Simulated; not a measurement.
# Cm2Si4, PBE +U: a self-consistent calculation at fixed positions

Program: an electronic-structure code (development build), plane waves with its own PAW datasets. The cell is strained, with displaced atoms. It was generated, and needn't be a real material.

## Input

Lengths are in Å, energies in eV and positions fractional. Keys for the starting density, mixing and convergence are left out.

```yaml
crystal:
  lattice:
    - [-0.010094, 4.010001, -0.035459]
    - [4.049127, -0.010094, -0.014154]
    - [2.044017, 2.061333, -6.884098]
  atoms:
    - { symbol: Cm, position: [0.024922, 0.999509, 0.007985] }
    - { symbol: Cm, position: [0.752599, 0.251935, 0.517916] }
    - { symbol: Si, position: [0.421918, 0.45137, 0.152063] }
    - { symbol: Si, position: [0.170511, 0.6687, 0.669658] }
    - { symbol: Si, position: [0.306248, 0.856432, 0.357626] }
    - { symbol: Si, position: [0.58787, 0.58525, 0.8284] }
kpoints:
  mp_grid: { grid: [5, 5, 3], shift: [0.0, 0.5, 0.0] }
magnetization:
  spin_polarized: true
scf:
  occupations: { method: fermi_dirac }
hamiltonian:
  pseudopotentials: { kind: paw }
  xc: pbe
  hubbard:
    projectors: all-electron-ortho-atomic
    sites: [{ species: Cm, l: f, u_eff: 5.77 }]
basis:
  ecutwfc: 420
```

## Result

- Free energy: -34933.1243 eV per cell, -5822.1874 eV per atom (its zero depends on the PAW datasets)
- Energy extrapolated to zero smearing: -34933.0738 eV per cell
- Valence electrons: 52
- k-points at the start of the run: 38
- Spin: collinear
- Total spin moment of the cell: about 0.0 μB

Electrons near each atom are the smooth valence density's integral over a sphere (radii in Å: Cm 1.40, Si 1.40). The spheres may overlap, only waves up to 11 Å⁻¹ are summed, and the values aren't ionic charges. The spin moments are the program's own, from other spheres that don't overlap.

| Atom | Electrons | Spin moment, μB |
|---|---|---|
| Cm 1 | 15.43 | -6.82 |
| Cm 2 | 15.46 | 6.84 |
| Si 3 | 3.66 | 0.02 |
| Si 4 | 3.94 | -0.01 |
| Si 5 | 3.71 | -0.01 |
| Si 6 | 3.89 | 0.01 |

Long-wave Fourier components of the smooth valence density, as its integral over the cell times exp(-iG·r), in electrons:

| h k l | d, Å | Re | Im |
|---|---|---|---|
| 0 0 1 | 6.858 | -0.12 | 1.48 |
| 0 1 1 | 3.891 | 9.69 | 7.98 |
| 0 1 0 | 3.876 | 8.58 | -8.33 |
| 1 0 1 | 3.867 | 6.84 | -11.2 |
| 1 0 0 | 3.830 | 8.90 | 6.70 |
| 0 0 2 | 3.429 | 18.9 | -3.50 |
| 0 1 2 | 3.042 | 7.53 | -9.81 |
| 1 0 2 | 3.042 | 11.5 | 6.75 |
| 0 1 -1 | 3.021 | 8.26 | 10.1 |
| 1 0 -1 | 2.988 | 10.1 | -10.0 |
| 1 -1 0 | 2.856 | -0.09 | -1.53 |
| 1 1 1 | 2.842 | -0.11 | -0.54 |
| 1 -1 1 | 2.644 | 17.7 | -2.50 |
| 1 1 2 | 2.642 | 17.4 | -4.28 |

This state isn't known to be the ground state. An open f shell has many self-consistent states, and a run often ends in a higher one.
